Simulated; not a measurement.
# PbGeCa, r2SCAN with spin-orbit coupling: a self-consistent calculation at fixed positions

Program: an electronic-structure code (development build), plane waves with its own PAW datasets. The cell is a known structure type with other elements put in, then strained and with its atoms displaced. It was generated, and needn't be a real material.

## Input

Lengths are in Å, energies in eV and positions fractional. Keys for the starting density, mixing and convergence are left out.

```yaml
crystal:
  lattice:
    - [0.00387, 3.282242, 3.326561]
    - [3.399125, -0.042595, 3.373026]
    - [3.392454, 3.322036, -0.035924]
  atoms:
    - { symbol: Pb, position: [0.928424, 0.993036, 0.054642] }
    - { symbol: Ge, position: [0.263548, 0.177922, 0.29527] }
    - { symbol: Ca, position: [0.539701, 0.469799, 0.467821] }
kpoints:
  mp_grid: { grid: [5, 5, 5], shift: [0.0, 0.5, 0.0] }
magnetization:
  noncollinear: true
  spin_orbit: true
scf:
  occupations: { method: fermi_dirac }
hamiltonian:
  pseudopotentials: { kind: paw_fr }
  xc: r2scan
basis:
  ecutwfc: 500
```

## Result

- Free energy: -18008.7233 eV per cell, -6002.9078 eV per atom (its zero depends on the PAW datasets)
- Energy extrapolated to zero smearing: -18008.6923 eV per cell
- Valence electrons: 38
- k-points at the start of the run: 63
- Spin: spinor wavefunctions, with every site's spin moment under 0.01 μB

Electrons near each atom are the smooth valence density's integral over a sphere (radii in Å: Pb 1.40, Ge 1.40, Ca 1.40). The spheres may overlap, only waves up to 11 Å⁻¹ are summed, and the values aren't ionic charges.

| Atom | Electrons |
|---|---|
| Pb 1 | 12.26 |
| Ge 2 | 13.11 |
| Ca 3 | 8.55 |

Long-wave Fourier components of the smooth valence density, as its integral over the cell times exp(-iG·r), in electrons:

| h k l | d, Å | Re | Im |
|---|---|---|---|
| 0 1 0 | 3.918 | 7.67 | -10.8 |
| 0 0 1 | 3.908 | -0.83 | -15.2 |
| 1 1 1 | 3.852 | 1.74 | 11.4 |
| 1 0 0 | 3.846 | 1.04 | -5.23 |
| 0 1 1 | 3.394 | 3.52 | -1.86 |
| 1 1 0 | 3.367 | 3.85 | -0.14 |
| 1 0 1 | 3.323 | 4.72 | 4.30 |
| 0 1 -1 | 2.395 | 16.0 | 7.70 |
| 1 2 1 | 2.394 | 16.9 | 6.81 |
| 1 0 -1 | 2.387 | 16.2 | 3.69 |
| 1 -1 0 | 2.375 | 16.3 | -3.94 |
| 1 1 2 | 2.373 | 17.9 | -1.22 |
| 2 1 1 | 2.336 | 17.1 | 2.60 |
| 0 2 1 | 2.048 | -3.13 | 2.82 |

This state isn't known to be the ground state.
